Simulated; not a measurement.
# Ir2Ba2O6, PBE: a self-consistent calculation at fixed positions

Program: an electronic-structure code (development build), plane waves with its own PAW datasets. The cell is strained, with displaced atoms. It was generated, and needn't be a real material.

## Input

Lengths are in Å, energies in eV and positions fractional. Keys for the starting density, mixing and convergence are left out.

```yaml
crystal:
  lattice:
    - [4.210231, 0.034386, -4.163301]
    - [0.016133, 4.081293, -0.018252]
    - [4.252987, -0.002119, 4.206057]
  atoms:
    - { symbol: Ir, position: [0.991211, 0.993824, 0.003476] }
    - { symbol: Ir, position: [0.50573, 0.014163, 0.499809] }
    - { symbol: Ba, position: [0.002383, 0.481456, 0.502613] }
    - { symbol: Ba, position: [0.504817, 0.483279, 0.996709] }
    - { symbol: O, position: [0.24075, 0.002625, 0.260599] }
    - { symbol: O, position: [0.750566, 0.993949, 0.749365] }
    - { symbol: O, position: [0.002455, 0.505021, 0.997856] }
    - { symbol: O, position: [0.503177, 0.500157, 0.506402] }
    - { symbol: O, position: [0.259871, 0.005045, 0.74533] }
    - { symbol: O, position: [0.745153, 0.995929, 0.245646] }
kpoints:
  mp_grid: { grid: [3, 5, 3], shift: [0.5, 0.0, 0.5] }
magnetization:
  spin_polarized: false
scf:
  occupations: { method: fermi_dirac }
  lower_state_search: "off"
hamiltonian:
  pseudopotentials: { kind: paw }
  xc: pbe
basis:
  ecutwfc: 420
```

## Result

- Free energy: -39173.9533 eV per cell, -3917.3953 eV per atom (its zero depends on the PAW datasets)
- Energy extrapolated to zero smearing: -39173.7889 eV per cell
- Valence electrons: 90
- k-points at the start of the run: 23
- Spin: not polarised

Electrons near each atom are the smooth valence density's integral over a sphere (radii in Å: Ir 1.40, Ba 1.40, O 0.95). The spheres may overlap, only waves up to 11 Å⁻¹ are summed, and the values aren't ionic charges.

| Atom | Electrons |
|---|---|
| Ir 1 | 15.96 |
| Ir 2 | 16.03 |
| Ba 3 | 7.37 |
| Ba 4 | 7.36 |
| O 5 | 5.60 |
| O 6 | 5.63 |
| O 7 | 5.65 |
| O 8 | 5.66 |
| O 9 | 5.61 |
| O 10 | 5.65 |

Long-wave Fourier components of the smooth valence density, as its integral over the cell times exp(-iG·r), in electrons:

| h k l | d, Å | Re | Im |
|---|---|---|---|
| 0 0 1 | 5.981 | -0.41 | 0.27 |
| 1 0 0 | 5.920 | -0.17 | 1.43 |
| 1 0 1 | 4.231 | 24.3 | 0.06 |
| 1 0 -1 | 4.184 | 24.3 | 1.80 |
| 0 1 0 | 4.081 | 24.3 | -1.56 |
| 1 1 0 | 3.379 | -0.63 | 2.38 |
| 0 1 -1 | 3.372 | -0.35 | 2.24 |
| 0 1 1 | 3.370 | -0.27 | 0.93 |
| 1 -1 0 | 3.342 | 0.41 | -0.57 |
| 0 0 2 | 2.991 | 17.3 | -0.56 |
| 2 0 0 | 2.960 | 16.9 | -0.46 |
| 1 1 1 | 2.949 | 16.8 | 0.55 |
| 1 1 -1 | 2.935 | 16.7 | 1.68 |
| 1 -1 1 | 2.926 | 16.7 | 0.02 |

This state isn't known to be the ground state.
